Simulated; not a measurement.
# CrRb2F6, r2SCAN: a self-consistent calculation at fixed positions

Program: an electronic-structure code (development build), plane waves with its own PAW datasets. The cell is a slab in vacuum. It was generated, and needn't be a real material.

## Input

Lengths are in Å, energies in eV and positions fractional. Keys for the starting density, mixing and convergence are left out.

```yaml
crystal:
  lattice:
    - [6.186756, 0.0, 0.0]
    - [-0.055415, -6.162805, 0.0]
    - [0.0, 0.0, 20.09360037]
  atoms:
    - { symbol: Cr, position: [0.093275, 0.874522, 0.42798814] }
    - { symbol: Rb, position: [0.631802, 0.900352, 0.53797398] }
    - { symbol: Rb, position: [0.059536, 0.409541, 0.53696187] }
    - { symbol: F, position: [0.097377, 0.896723, 0.52937997] }
    - { symbol: F, position: [0.285618, 0.10083, 0.43584102] }
    - { symbol: F, position: [0.561942, 0.404927, 0.57697974] }
    - { symbol: F, position: [0.884862, 0.737711, 0.44005927] }
    - { symbol: F, position: [0.284507, 0.67936, 0.42302026] }
    - { symbol: F, position: [0.912163, 0.086853, 0.42810394] }
kpoints:
  mp_grid: { grid: [3, 3, 1], shift: [0.0, 0.0, 0.0] }
magnetization:
  spin_polarized: true
scf:
  occupations: { method: fermi_dirac }
hamiltonian:
  pseudopotentials: { kind: paw }
  xc: r2scan
efield:
  axis: 3
  dipole_correction: true
  amplitude: -0.159
basis:
  ecutwfc: 500
```

## Result

- Free energy: -14801.9876 eV per cell, -1644.6653 eV per atom (its zero depends on the PAW datasets)
- Energy extrapolated to zero smearing: -14801.9668 eV per cell
- Valence electrons: 74
- k-points at the start of the run: 5
- Spin: collinear
- Total spin moment of the cell: about 2.0 μB

Electrons near each atom are the smooth valence density's integral over a sphere (radii in Å: Cr 1.40, Rb 1.40, F 0.96). The spheres may overlap, only waves up to 11 Å⁻¹ are summed, and the values aren't ionic charges. The spin moments are the program's own, from other spheres that don't overlap.

| Atom | Electrons | Spin moment, μB |
|---|---|---|
| Cr 1 | 16.31 | 1.38 |
| Rb 2 | 7.44 | 0.00 |
| Rb 3 | 7.43 | 0.00 |
| F 4 | 6.68 | -0.02 |
| F 5 | 6.72 | 0.02 |
| F 6 | 6.64 | 0.00 |
| F 7 | 6.94 | 0.04 |
| F 8 | 6.77 | 0.03 |
| F 9 | 6.79 | 0.04 |

Long-wave Fourier components of the smooth valence density, as the integral over the cell of the density times exp(-iG·r), in electrons:

| h k l | d, Å | Re | Im |
|---|---|---|---|
| 0 0 1 | 20.094 | -67.9 | -8.95 |
| 0 0 2 | 10.047 | 51.2 | 15.5 |
| 0 0 3 | 6.698 | -28.0 | -17.8 |
| 1 0 0 | 6.186 | 18.5 | -10.4 |
| 0 1 0 | 6.163 | 15.6 | 14.1 |
| 1 0 1 | 5.913 | -23.9 | 0.48 |
| 1 0 -1 | 5.913 | -11.0 | 18.4 |
| 0 1 1 | 5.892 | -7.89 | -21.5 |
| 0 1 -1 | 5.892 | -21.4 | -4.59 |
| 1 0 2 | 5.268 | 25.4 | 8.88 |
| 1 0 -2 | 5.268 | 3.08 | -22.3 |
| 0 1 2 | 5.253 | 0.14 | 25.0 |
| 0 1 -2 | 5.253 | 23.5 | -4.58 |
| 0 0 4 | 5.023 | 3.74 | 15.4 |

This state isn't known to be the ground state.
